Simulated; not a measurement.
# La2Ni2O6, PBE: a self-consistent calculation at fixed positions

Program: an electronic-structure code (development build), plane waves with its own PAW datasets. The cell is strained, with displaced atoms. It was generated, and needn't be a real material.

## Input

Lengths are in Å, energies in eV and positions fractional. Keys for the starting density, mixing and convergence are left out.

```yaml
crystal:
  lattice:
    - [2.815297, 1.6233, 4.530487]
    - [-2.84731, 1.625121, 4.549819]
    - [-0.01443, -3.252306, 4.541554]
  atoms:
    - { symbol: La, position: [0.25688, 0.236093, 0.302654] }
    - { symbol: La, position: [0.776468, 0.730492, 0.770101] }
    - { symbol: Ni, position: [0.963689, 0.07714, 0.985052] }
    - { symbol: Ni, position: [0.45901, 0.510929, 0.511002] }
    - { symbol: O, position: [0.842162, 0.695793, 0.259236] }
    - { symbol: O, position: [0.319508, 0.723899, 0.69067] }
    - { symbol: O, position: [0.646224, 0.268892, 0.837491] }
    - { symbol: O, position: [0.244063, 0.242313, 0.798367] }
    - { symbol: O, position: [0.68592, 0.211558, 0.350664] }
    - { symbol: O, position: [0.265607, 0.720102, 0.25039] }
kpoints:
  mp_grid: { grid: [4, 4, 4], shift: [0.0, 0.5, 0.5] }
magnetization:
  spin_polarized: false
scf:
  occupations: { method: fermi_dirac }
  lower_state_search: "off"
hamiltonian:
  pseudopotentials: { kind: paw }
  xc: pbe
basis:
  ecutwfc: 420
```

## Result

- Free energy: -27587.2080 eV per cell, -2758.7208 eV per atom (its zero depends on the PAW datasets)
- Energy extrapolated to zero smearing: -27587.1071 eV per cell
- Valence electrons: 94
- k-points at the start of the run: 32
- Spin: not polarised

Electrons near each atom are the smooth valence density's integral over a sphere (radii in Å: La 1.40, Ni 1.38, O 0.95). The spheres may overlap, only waves up to 11 Å⁻¹ are summed, and the values aren't ionic charges.

| Atom | Electrons |
|---|---|
| La 1 | 8.18 |
| La 2 | 8.07 |
| Ni 3 | 18.00 |
| Ni 4 | 19.38 |
| O 5 | 5.53 |
| O 6 | 5.79 |
| O 7 | 5.62 |
| O 8 | 5.66 |
| O 9 | 5.66 |
| O 10 | 5.61 |

Long-wave Fourier components of the smooth valence density, as its integral over the cell times exp(-iG·r), in electrons:

| h k l | d, Å | Re | Im |
|---|---|---|---|
| 0 1 0 | 4.618 | -4.74 | -6.51 |
| 1 0 0 | 4.598 | -4.05 | -2.40 |
| 0 0 1 | 4.592 | -2.38 | 2.38 |
| 1 1 1 | 4.540 | 1.27 | -4.58 |
| 0 1 1 | 3.987 | 26.9 | -9.09 |
| 1 0 1 | 3.966 | 26.9 | 5.50 |
| 1 1 0 | 3.964 | 26.0 | 4.57 |
| 1 -1 0 | 2.831 | 21.1 | 7.77 |
| 0 1 -1 | 2.820 | 21.6 | -8.26 |
| 1 0 -1 | 2.819 | 25.2 | 10.5 |
| 1 2 1 | 2.804 | 21.9 | -9.19 |
| 1 1 2 | 2.793 | 24.7 | -4.38 |
| 2 1 1 | 2.788 | 25.0 | 5.20 |
| 1 -1 -1 | 2.412 | 2.89 | -1.95 |

This state isn't known to be the ground state.
